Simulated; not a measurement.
# Au2ZrIn, a composed functional: a self-consistent calculation at fixed positions

Program: an electronic-structure code (development build), plane waves with its own PAW datasets. The cell is a known structure type with other elements put in, then strained and with its atoms displaced. It was generated, and needn't be a real material.

## Input

Lengths are in Å, energies in eV and positions fractional. Keys for the starting density, mixing and convergence are left out.

```yaml
crystal:
  lattice:
    - [0.002756, 3.255079, 3.255825]
    - [3.257048, 0.001223, 3.257358]
    - [3.257447, 3.25701, 0.000825]
  atoms:
    - { symbol: Au, position: [0.289616, 0.248855, 0.230261] }
    - { symbol: Au, position: [0.737187, 0.781611, 0.75163] }
    - { symbol: Zr, position: [0.9759, 0.00753, 0.021309] }
    - { symbol: In, position: [0.514566, 0.503036, 0.438925] }
kpoints:
  mp_grid: { grid: [5, 5, 5], shift: [0.0, 0.0, 0.0] }
magnetization:
  spin_polarized: false
scf:
  occupations: { method: fermi_dirac, width: 0.0593 }
  lower_state_search: "off"
hamiltonian:
  pseudopotentials: { kind: paw }
  xc: { exchange: r2scan, correlation: pbesol }
basis:
  ecutwfc: 500
```

## Result

- Free energy: -36178.4685 eV per cell, -9044.6171 eV per atom (its zero depends on the PAW datasets)
- Energy extrapolated to zero smearing: -36178.4583 eV per cell
- Valence electrons: 63
- k-points at the start of the run: 63
- Spin: not polarised

Electrons near each atom are the smooth valence density's integral over a sphere (radii in Å: Au 1.40, Zr 1.40, In 1.40). The spheres may overlap, only waves up to 11 Å⁻¹ are summed, and the values aren't ionic charges.

| Atom | Electrons |
|---|---|
| Au 1 | 18.22 |
| Au 2 | 18.21 |
| Zr 3 | 10.21 |
| In 4 | 11.80 |

Long-wave Fourier components of the smooth valence density, as its integral over the cell times exp(-iG·r), in electrons:

| h k l | d, Å | Re | Im |
|---|---|---|---|
| 1 1 1 | 3.761 | -1.38 | -2.63 |
| 0 0 1 | 3.760 | 0.87 | -4.28 |
| 0 1 0 | 3.760 | 1.25 | -0.44 |
| 1 0 0 | 3.757 | -6.14 | 2.35 |
| 1 1 0 | 3.256 | -10.2 | 4.32 |
| 0 1 1 | 3.256 | -10.9 | 2.67 |
| 1 0 1 | 3.255 | -10.8 | 3.14 |
| 1 1 2 | 2.303 | 25.9 | 1.67 |
| 1 2 1 | 2.303 | 26.6 | -2.67 |
| 0 1 -1 | 2.303 | 26.6 | -4.56 |
| 2 1 1 | 2.302 | 26.5 | -2.06 |
| 1 0 -1 | 2.301 | 25.8 | -3.89 |
| 1 -1 0 | 2.301 | 26.5 | 0.56 |
| 1 2 2 | 1.964 | 1.64 | -3.79 |

This state isn't known to be the ground state.
